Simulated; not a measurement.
# Cd4P6Cl2, r2SCAN: a self-consistent calculation at fixed positions

Program: an electronic-structure code (development build), plane waves with its own PAW datasets. The cell is a known structure type with other elements put in, at an estimated volume. It was generated, and needn't be a real material. It carries a charge of -1 e.

## Input

Lengths are in Å, energies in eV and positions fractional. Keys for the starting density, mixing and convergence are left out.

```yaml
crystal:
  lattice:
    - [3.969687, 4.466574, 0.0]
    - [3.969687, -4.466574, 0.0]
    - [1.324146, 0.0, -7.286285]
  atoms:
    - { symbol: Cd, position: [0.147, 0.853, 0.0] }
    - { symbol: Cd, position: [0.853, 0.147, 0.5] }
    - { symbol: Cd, position: [0.651, 0.357, 0.92] }
    - { symbol: Cd, position: [0.357, 0.651, 0.42] }
    - { symbol: P, position: [0.168, 0.092, 0.685] }
    - { symbol: P, position: [0.092, 0.168, 0.185] }
    - { symbol: P, position: [0.042, 0.458, 0.995] }
    - { symbol: P, position: [0.458, 0.042, 0.495] }
    - { symbol: P, position: [0.418, 0.338, 0.21] }
    - { symbol: P, position: [0.338, 0.418, 0.71] }
    - { symbol: Cl, position: [0.623, 0.875, 0.93] }
    - { symbol: Cl, position: [0.875, 0.623, 0.43] }
kpoints:
  mp_grid: { grid: [3, 3, 3], shift: [0.0, 0.0, 0.0] }
magnetization:
  spin_polarized: false
scf:
  occupations: { method: fermi_dirac, width: 0.0148 }
  lower_state_search: "off"
hamiltonian:
  pseudopotentials: { kind: paw }
  xc: r2scan
total_charge: -1
basis:
  ecutwfc: 500
```

## Result

- Free energy: -39789.0633 eV per cell, -3315.7553 eV per atom (its zero depends on the PAW datasets)
- Energy extrapolated to zero smearing: -39789.0605 eV per cell
- Valence electrons: 125
- k-points at the start of the run: 10
- Spin: not polarised

Electrons near each atom are the smooth valence density's integral over a sphere (radii in Å: Cd 1.40, P 1.39, Cl 1.28). The spheres may overlap, only waves up to 11 Å⁻¹ are summed, and the values aren't ionic charges.

| Atom | Electrons |
|---|---|
| Cd 1 | 18.89 |
| Cd 2 | 18.89 |
| Cd 3 | 18.89 |
| Cd 4 | 18.89 |
| P 5 | 4.95 |
| P 6 | 4.95 |
| P 7 | 4.75 |
| P 8 | 4.75 |
| P 9 | 4.74 |
| P 10 | 4.74 |
| Cl 11 | 6.22 |
| Cl 12 | 6.22 |

Long-wave Fourier components of the smooth valence density, as the integral over the cell of the density times exp(-iG·r), in electrons:

| h k l | d, Å | Re | Im |
|---|---|---|---|
| 0 1 0 | 5.880 | -0.38 | -3.69 |
| 1 0 0 | 5.880 | -0.38 | -3.69 |
| 0 1 1 | 4.910 | 10.4 | 5.33 |
| 1 0 1 | 4.910 | -10.4 | -5.33 |
| 1 -1 0 | 4.467 | -12.3 | 0.00 |
| 0 1 -1 | 4.302 | -10.5 | 0.04 |
| 1 0 -1 | 4.302 | 10.5 | -0.04 |
| 1 1 0 | 3.906 | 47.0 | -1.62 |
| 1 -1 1 | 3.808 | 9.97 | -44.1 |
| 1 -1 -1 | 3.808 | -9.97 | -44.1 |
| 0 0 2 | 3.643 | 49.0 | 26.5 |
| 0 1 2 | 3.302 | 0.50 | -7.88 |
| 1 0 2 | 3.302 | 0.50 | -7.88 |
| 0 2 0 | 2.940 | -11.4 | 0.35 |

This state isn't known to be the ground state.
